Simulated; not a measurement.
# Nb4Se8Sn, r2SCAN: a self-consistent calculation at fixed positions

Program: an electronic-structure code (development build), plane waves with its own PAW datasets. The cell is a crystal's, with a point defect. It was generated, and needn't be a real material.

## Input

Lengths are in Å, energies in eV and positions fractional. Keys for the starting density, mixing and convergence are left out.

```yaml
crystal:
  lattice:
    - [0.232088, 5.132956, 4.984303]
    - [5.297525, 0.081215, 5.135177]
    - [5.406543, 5.392848, -0.027804]
  atoms:
    - { symbol: Nb, position: [0.418966, 0.356614, 0.379726] }
    - { symbol: Nb, position: [0.852217, 0.363666, 0.400264] }
    - { symbol: Nb, position: [0.410623, 0.4041, 0.801863] }
    - { symbol: Nb, position: [0.411208, 0.771388, 0.409895] }
    - { symbol: Se, position: [0.638126, 0.63534, 0.623561] }
    - { symbol: Se, position: [0.07364, 0.619075, 0.645541] }
    - { symbol: Se, position: [0.616998, 0.632012, 0.118036] }
    - { symbol: Se, position: [0.654291, 0.055502, 0.651878] }
    - { symbol: Se, position: [0.147685, 0.150533, 0.109088] }
    - { symbol: Se, position: [0.582317, 0.125508, 0.201704] }
    - { symbol: Se, position: [0.127569, 0.142094, 0.588809] }
    - { symbol: Se, position: [0.133423, 0.598295, 0.121466] }
    - { symbol: Sn, position: [0.981883, 0.998579, 0.008482] }
kpoints:
  mp_grid: { grid: [3, 3, 3], shift: [0.0, 0.5, 0.0] }
magnetization:
  spin_polarized: false
scf:
  occupations: { method: fermi_dirac }
  lower_state_search: "off"
hamiltonian:
  pseudopotentials: { kind: paw }
  xc: r2scan
basis:
  ecutwfc: 500
```

## Result

- Free energy: -68125.1932 eV per cell, -5240.3995 eV per atom (its zero depends on the PAW datasets)
- Energy extrapolated to zero smearing: -68125.0931 eV per cell
- Valence electrons: 194
- k-points at the start of the run: 14
- Spin: not polarised

Electrons near each atom are the smooth valence density's integral over a sphere (radii in Å: Nb 1.40, Se 1.40, Sn 1.40). The spheres may overlap, only waves up to 11 Å⁻¹ are summed, and the values aren't ionic charges.

| Atom | Electrons |
|---|---|
| Nb 1 | 11.64 |
| Nb 2 | 11.47 |
| Nb 3 | 11.44 |
| Nb 4 | 11.57 |
| Se 5 | 15.42 |
| Se 6 | 15.11 |
| Se 7 | 15.35 |
| Se 8 | 15.11 |
| Se 9 | 15.20 |
| Se 10 | 15.63 |
| Se 11 | 15.34 |
| Se 12 | 15.31 |
| Sn 13 | 12.52 |

Long-wave Fourier components of the smooth valence density, as its integral over the cell times exp(-iG·r), in electrons:

| h k l | d, Å | Re | Im |
|---|---|---|---|
| 0 0 1 | 6.122 | -13.8 | -11.5 |
| 1 1 1 | 6.078 | -4.62 | 9.37 |
| 0 1 0 | 5.962 | -9.88 | -10.3 |
| 1 0 0 | 5.730 | -8.87 | -5.88 |
| 0 1 1 | 5.226 | 1.07 | 1.60 |
| 1 0 1 | 5.211 | 10.3 | -0.65 |
| 1 1 0 | 5.070 | 1.79 | 0.39 |
| 1 1 2 | 3.818 | 8.50 | -11.4 |
| 0 1 -1 | 3.701 | 14.8 | 2.29 |
| 1 2 1 | 3.687 | 14.5 | -7.33 |
| 1 0 -1 | 3.594 | 15.4 | -13.6 |
| 1 -1 0 | 3.575 | 14.8 | 8.47 |
| 2 1 1 | 3.571 | 12.5 | 4.02 |
| 1 0 2 | 3.218 | 26.3 | -23.5 |

This state isn't known to be the ground state.
